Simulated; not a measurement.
# Sn4Rh2, PBE: a self-consistent calculation at fixed positions

Program: an electronic-structure code (development build), plane waves with its own PAW datasets. The cell is disordered. It was generated, and needn't be a real material.

## Input

Lengths are in Å, energies in eV and positions fractional. Keys for the starting density, mixing and convergence are left out.

```yaml
crystal:
  lattice:
    - [5.082215, 0.041706, -0.516077]
    - [-0.341574, 5.003952, -0.020464]
    - [-0.379089, 0.355749, 5.165712]
  atoms:
    - { symbol: Sn, position: [0.449852, 0.615017, 0.713583] }
    - { symbol: Sn, position: [0.887696, 0.96948, 0.865965] }
    - { symbol: Sn, position: [0.693785, 0.917211, 0.331504] }
    - { symbol: Sn, position: [0.226195, 0.08202, 0.421382] }
    - { symbol: Rh, position: [0.912955, 0.452944, 0.570737] }
    - { symbol: Rh, position: [0.223003, 0.598856, 0.170975] }
kpoints:
  mp_grid: { grid: [4, 4, 4], shift: [0.0, 0.0, 0.0] }
magnetization:
  spin_polarized: false
scf:
  occupations: { method: fermi_dirac }
  lower_state_search: "off"
hamiltonian:
  pseudopotentials: { kind: paw }
  xc: pbe
basis:
  ecutwfc: 420
```

## Result

- Free energy: -36900.9637 eV per cell, -6150.1606 eV per atom (its zero depends on the PAW datasets)
- Energy extrapolated to zero smearing: -36900.9104 eV per cell
- Valence electrons: 90
- k-points at the start of the run: 36
- Spin: not polarised

Electrons near each atom are the smooth valence density's integral over a sphere (radii in Å: Sn 1.40, Rh 1.40). The spheres may overlap, only waves up to 11 Å⁻¹ are summed, and the values aren't ionic charges.

| Atom | Electrons |
|---|---|
| Sn 1 | 12.36 |
| Sn 2 | 12.36 |
| Sn 3 | 12.49 |
| Sn 4 | 12.42 |
| Rh 5 | 16.18 |
| Rh 6 | 16.16 |

Long-wave Fourier components of the smooth valence density, as the integral over the cell of the density times exp(-iG·r), in electrons:

| h k l | d, Å | Re | Im |
|---|---|---|---|
| 0 0 1 | 5.105 | -16.5 | -2.28 |
| 1 0 0 | 5.026 | 10.3 | -3.43 |
| 0 1 0 | 4.998 | -3.36 | 13.7 |
| 1 0 -1 | 3.929 | 11.0 | -4.65 |
| 0 1 1 | 3.683 | 4.78 | 1.01 |
| 1 -1 0 | 3.632 | -0.42 | 20.2 |
| 0 1 -1 | 3.469 | 0.05 | 15.0 |
| 1 1 0 | 3.462 | 1.08 | 2.64 |
| 1 0 1 | 3.312 | -12.5 | -1.40 |
| 1 -1 -1 | 3.223 | 2.70 | 0.83 |
| 1 1 -1 | 2.970 | 4.64 | 10.2 |
| 1 1 1 | 2.770 | 25.4 | 29.3 |
| 1 -1 1 | 2.752 | 5.84 | 15.5 |
| 0 0 2 | 2.552 | -6.08 | 0.80 |

This state isn't known to be the ground state.
